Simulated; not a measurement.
# Hg2P4O11, a composed functional: a self-consistent calculation at fixed positions

Program: an electronic-structure code (development build), plane waves with its own PAW datasets. The cell is a crystal's, with a point defect. It was generated, and needn't be a real material.

## Input

Lengths are in Å, energies in eV and positions fractional. Keys for the starting density, mixing and convergence are left out.

```yaml
crystal:
  lattice:
    - [7.106399, 4.099633, -0.005572]
    - [-2.373135, 4.107142, -0.006599]
    - [0.000528, -0.007528, 4.875411]
  atoms:
    - { symbol: Hg, position: [0.999906, 0.002641, 0.996748] }
    - { symbol: Hg, position: [0.499358, 0.499534, 0.995894] }
    - { symbol: P, position: [0.169841, 0.489699, 0.504116] }
    - { symbol: P, position: [0.672382, 0.008228, 0.500812] }
    - { symbol: P, position: [0.336548, 0.998238, 0.503809] }
    - { symbol: P, position: [0.83431, 0.509281, 0.497952] }
    - { symbol: O, position: [0.189221, 0.813156, 0.301216] }
    - { symbol: O, position: [0.000221, 0.385745, 0.294977] }
    - { symbol: O, position: [0.501692, 0.878028, 0.286371] }
    - { symbol: O, position: [0.309342, 0.307537, 0.292633] }
    - { symbol: O, position: [0.811344, 0.809062, 0.299633] }
    - { symbol: O, position: [0.992134, 0.622421, 0.705111] }
    - { symbol: O, position: [0.502108, 0.120239, 0.707452] }
    - { symbol: O, position: [0.312092, 0.694018, 0.703855] }
    - { symbol: O, position: [0.808096, 0.191679, 0.699866] }
    - { symbol: O, position: [0.184202, 0.189116, 0.699711] }
    - { symbol: O, position: [0.682203, 0.690247, 0.701331] }
kpoints:
  mp_grid: { grid: [3, 4, 4], shift: [0.0, 0.5, 0.5] }
magnetization:
  spin_polarized: false
scf:
  occupations: { method: gaussian, width: 0.0152 }
  lower_state_search: "off"
hamiltonian:
  pseudopotentials: { kind: paw }
  xc:
    exchange: { pbe: { weight: 1.0, kappa: 0.791, mu: 0.1972 } }
    correlation: { pbe: { weight: 1.0, beta: 0.0597 } }
basis:
  ecutwfc: 420
```

## Result

- Free energy: -36793.2548 eV per cell, -2164.3091 eV per atom (its zero depends on the PAW datasets)
- Energy extrapolated to zero smearing: -36793.2548 eV per cell
- Valence electrons: 126
- k-points at the start of the run: 24
- Spin: not polarised

Electrons near each atom are the smooth valence density's integral over a sphere (radii in Å: Hg 1.40, P 1.39, O 0.95). The spheres may overlap, only waves up to 11 Å⁻¹ are summed, and the values aren't ionic charges.

| Atom | Electrons |
|---|---|
| Hg 1 | 18.49 |
| Hg 2 | 18.46 |
| P 3 | 7.12 |
| P 4 | 6.71 |
| P 5 | 7.14 |
| P 6 | 6.88 |
| O 7 | 5.76 |
| O 8 | 5.78 |
| O 9 | 5.72 |
| O 10 | 5.78 |
| O 11 | 5.81 |
| O 12 | 5.79 |
| O 13 | 5.78 |
| O 14 | 5.80 |
| O 15 | 5.81 |
| O 16 | 5.82 |
| O 17 | 5.77 |

Long-wave Fourier components of the smooth valence density, as its integral over the cell times exp(-iG·r), in electrons:

| h k l | d, Å | Re | Im |
|---|---|---|---|
| 1 0 0 | 8.204 | 2.03 | -4.89 |
| 0 0 1 | 4.875 | 3.49 | 5.78 |
| 0 1 0 | 4.743 | 2.09 | 4.68 |
| 1 0 -1 | 4.194 | 3.66 | 3.03 |
| 1 0 1 | 4.189 | -5.72 | -1.12 |
| 1 -1 0 | 4.108 | 19.9 | 3.60 |
| 1 1 0 | 4.105 | 11.0 | -0.60 |
| 2 0 0 | 4.102 | 20.2 | 3.41 |
| 0 1 -1 | 3.405 | -4.58 | 0.11 |
| 0 1 1 | 3.395 | 3.63 | -3.02 |
| 1 1 -1 | 3.145 | 31.9 | -5.36 |
| 1 -1 1 | 3.144 | 32.8 | -3.00 |
| 2 0 -1 | 3.141 | 28.2 | 1.47 |
| 1 -1 -1 | 3.139 | 27.4 | 2.06 |

This state isn't known to be the ground state.
